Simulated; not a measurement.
# Bi4Cu4, PBE: a self-consistent calculation at fixed positions

Program: an electronic-structure code (development build), plane waves with its own PAW datasets. The cell is strained, with displaced atoms. It was generated, and needn't be a real material.

## Input

Lengths are in Å, energies in eV and positions fractional. Keys for the starting density, mixing and convergence are left out.

```yaml
crystal:
  lattice:
    - [5.13428, -0.003948, -0.033829]
    - [-0.003219, 4.167483, -0.022079]
    - [-0.051285, -0.041053, 7.722773]
  atoms:
    - { symbol: Bi, position: [0.222543, 0.535766, 0.197492] }
    - { symbol: Bi, position: [0.759937, 0.42698, 0.811878] }
    - { symbol: Cu, position: [0.237207, 0.029157, 0.409691] }
    - { symbol: Cu, position: [0.772921, 0.034794, 0.589475] }
    - { symbol: Bi, position: [0.25053, 0.010288, 0.766057] }
    - { symbol: Bi, position: [0.754276, 0.981519, 0.248145] }
    - { symbol: Cu, position: [0.016049, 0.544188, 0.515264] }
    - { symbol: Cu, position: [0.499714, 0.522844, 0.494703] }
kpoints:
  mp_grid: { grid: [4, 4, 3], shift: [0.5, 0.5, 0.0] }
magnetization:
  spin_polarized: false
scf:
  occupations: { method: cold, width: 0.0448 }
  lower_state_search: "off"
hamiltonian:
  pseudopotentials: { kind: paw }
  xc: pbe
basis:
  ecutwfc: 420
```

## Result

- Free energy: -76085.4347 eV per cell, -9510.6793 eV per atom (its zero depends on the PAW datasets)
- Energy extrapolated to zero smearing: -76085.4341 eV per cell
- Valence electrons: 136
- k-points at the start of the run: 24
- Spin: not polarised

Electrons near each atom are the smooth valence density's integral over a sphere (radii in Å: Bi 1.40, Cu 1.40). The spheres may overlap, only waves up to 11 Å⁻¹ are summed, and the values aren't ionic charges.

| Atom | Electrons |
|---|---|
| Bi 1 | 12.99 |
| Bi 2 | 12.98 |
| Cu 3 | 18.85 |
| Cu 4 | 18.94 |
| Bi 5 | 12.85 |
| Bi 6 | 12.88 |
| Cu 7 | 18.83 |
| Cu 8 | 18.72 |

Long-wave Fourier components of the smooth valence density, as the integral over the cell of the density times exp(-iG·r), in electrons:

| h k l | d, Å | Re | Im |
|---|---|---|---|
| 0 0 1 | 7.722 | -55.9 | 0.71 |
| 1 0 0 | 5.134 | 6.77 | -1.73 |
| 1 0 -1 | 4.302 | 13.8 | 0.19 |
| 1 0 1 | 4.249 | -18.0 | 2.67 |
| 0 1 0 | 4.167 | 1.32 | -1.46 |
| 0 0 2 | 3.861 | 11.0 | 0.71 |
| 0 1 -1 | 3.684 | -8.19 | -2.00 |
| 0 1 1 | 3.651 | 6.95 | -2.36 |
| 1 -1 0 | 3.238 | -2.93 | 0.42 |
| 1 1 0 | 3.233 | 7.11 | 3.18 |
| 1 0 -2 | 3.106 | -18.0 | 4.13 |
| 1 0 2 | 3.066 | 16.9 | -6.12 |
| 1 1 -1 | 3.000 | -17.1 | -7.91 |
| 1 -1 -1 | 2.986 | -18.5 | 4.93 |

This state isn't known to be the ground state.
